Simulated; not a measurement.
# S16Rh8, a composed functional: a self-consistent calculation at fixed positions

Program: an electronic-structure code (development build), plane waves with its own PAW datasets. The cell is a crystal's, with a point defect. It was generated, and needn't be a real material.

## Input

Lengths are in Å, energies in eV and positions fractional. Keys for the starting density, mixing and convergence are left out.

```yaml
crystal:
  lattice:
    - [5.663215, -0.208558, -5.702787]
    - [-0.213924, 5.581539, -0.005366]
    - [5.784504, -0.219291, 5.824076]
  atoms:
    - { symbol: S, position: [0.000827, 0.353271, 0.378993] }
    - { symbol: S, position: [0.510829, 0.360923, 0.868679] }
    - { symbol: S, position: [0.153841, 0.641118, 0.007038] }
    - { symbol: Rh, position: [0.603598, 0.650328, 0.489476] }
    - { symbol: S, position: [0.135043, 0.132465, 0.733096] }
    - { symbol: S, position: [0.626082, 0.076863, 0.222696] }
    - { symbol: S, position: [0.269561, 0.840898, 0.382574] }
    - { symbol: S, position: [0.750965, 0.896304, 0.881478] }
    - { symbol: S, position: [0.01278, 0.677832, 0.581145] }
    - { symbol: S, position: [0.499172, 0.61607, 0.096157] }
    - { symbol: S, position: [0.391065, 0.345339, 0.478612] }
    - { symbol: S, position: [0.876029, 0.402125, 0.014509] }
    - { symbol: S, position: [0.384572, 0.884822, 0.739145] }
    - { symbol: S, position: [0.877291, 0.862122, 0.229753] }
    - { symbol: S, position: [0.266706, 0.091827, 0.131822] }
    - { symbol: S, position: [0.750243, 0.094892, 0.613168] }
    - { symbol: Rh, position: [0.008397, 0.985154, 0.998451] }
    - { symbol: S, position: [0.47656, 0.991192, 0.494103] }
    - { symbol: Rh, position: [0.018628, 0.999624, 0.482061] }
    - { symbol: Rh, position: [0.476547, 0.008981, 0.984456] }
    - { symbol: Rh, position: [0.239617, 0.542436, 0.228033] }
    - { symbol: Rh, position: [0.74393, 0.519024, 0.777602] }
    - { symbol: Rh, position: [0.274347, 0.497377, 0.774209] }
    - { symbol: Rh, position: [0.744947, 0.494692, 0.256832] }
kpoints:
  mp_grid: { grid: [3, 3, 3], shift: [0.5, 0.5, 0.5] }
magnetization:
  spin_polarized: false
scf:
  occupations: { method: fermi_dirac, width: 0.06 }
  lower_state_search: "off"
hamiltonian:
  pseudopotentials: { kind: paw }
  xc: { exchange: b88, correlation: pbe }
total_charge: 1
basis:
  ecutwfc: 420
```

## Result

- Free energy: -65857.9762 eV per cell, -2744.0823 eV per atom (its zero depends on the PAW datasets)
- Energy extrapolated to zero smearing: -65857.8888 eV per cell
- Valence electrons: 231
- k-points at the start of the run: 14
- Spin: not polarised

Electrons near each atom are the smooth valence density's integral over a sphere (radii in Å: S 1.32, Rh 1.40). The spheres may overlap, only waves up to 11 Å⁻¹ are summed, and the values aren't ionic charges.

| Atom | Electrons |
|---|---|
| S 1 | 5.44 |
| S 2 | 5.77 |
| S 3 | 5.81 |
| Rh 4 | 16.42 |
| S 5 | 5.41 |
| S 6 | 5.34 |
| S 7 | 6.00 |
| S 8 | 5.48 |
| S 9 | 5.61 |
| S 10 | 5.39 |
| S 11 | 5.40 |
| S 12 | 5.36 |
| S 13 | 5.58 |
| S 14 | 5.48 |
| S 15 | 5.55 |
| S 16 | 5.21 |
| Rh 17 | 16.50 |
| S 18 | 5.97 |
| Rh 19 | 16.97 |
| Rh 20 | 16.95 |
| Rh 21 | 16.91 |
| Rh 22 | 16.46 |
| Rh 23 | 16.55 |
| Rh 24 | 16.52 |

Long-wave Fourier components of the smooth valence density, as its integral over the cell times exp(-iG·r), in electrons:

| h k l | d, Å | Re | Im |
|---|---|---|---|
| 0 0 1 | 8.199 | 6.41 | -3.51 |
| 1 0 0 | 8.028 | -3.27 | -0.04 |
| 1 0 -1 | 5.763 | -3.88 | -0.54 |
| 1 0 1 | 5.710 | -2.69 | -13.7 |
| 0 1 0 | 5.570 | -11.2 | 17.2 |
| 0 1 -1 | 4.729 | 4.55 | -8.52 |
| 1 -1 0 | 4.693 | 18.2 | -3.97 |
| 0 1 1 | 4.494 | 12.1 | -5.46 |
| 1 1 0 | 4.468 | 13.6 | -11.5 |
| 1 -1 1 | 4.147 | -18.9 | 2.78 |
| 0 0 2 | 4.099 | 5.55 | 10.9 |
| 2 0 0 | 4.014 | -6.70 | -7.13 |
| 1 1 -1 | 4.006 | -6.74 | 16.7 |
| 1 -1 -1 | 4.003 | -18.2 | -10.9 |

This state isn't known to be the ground state.
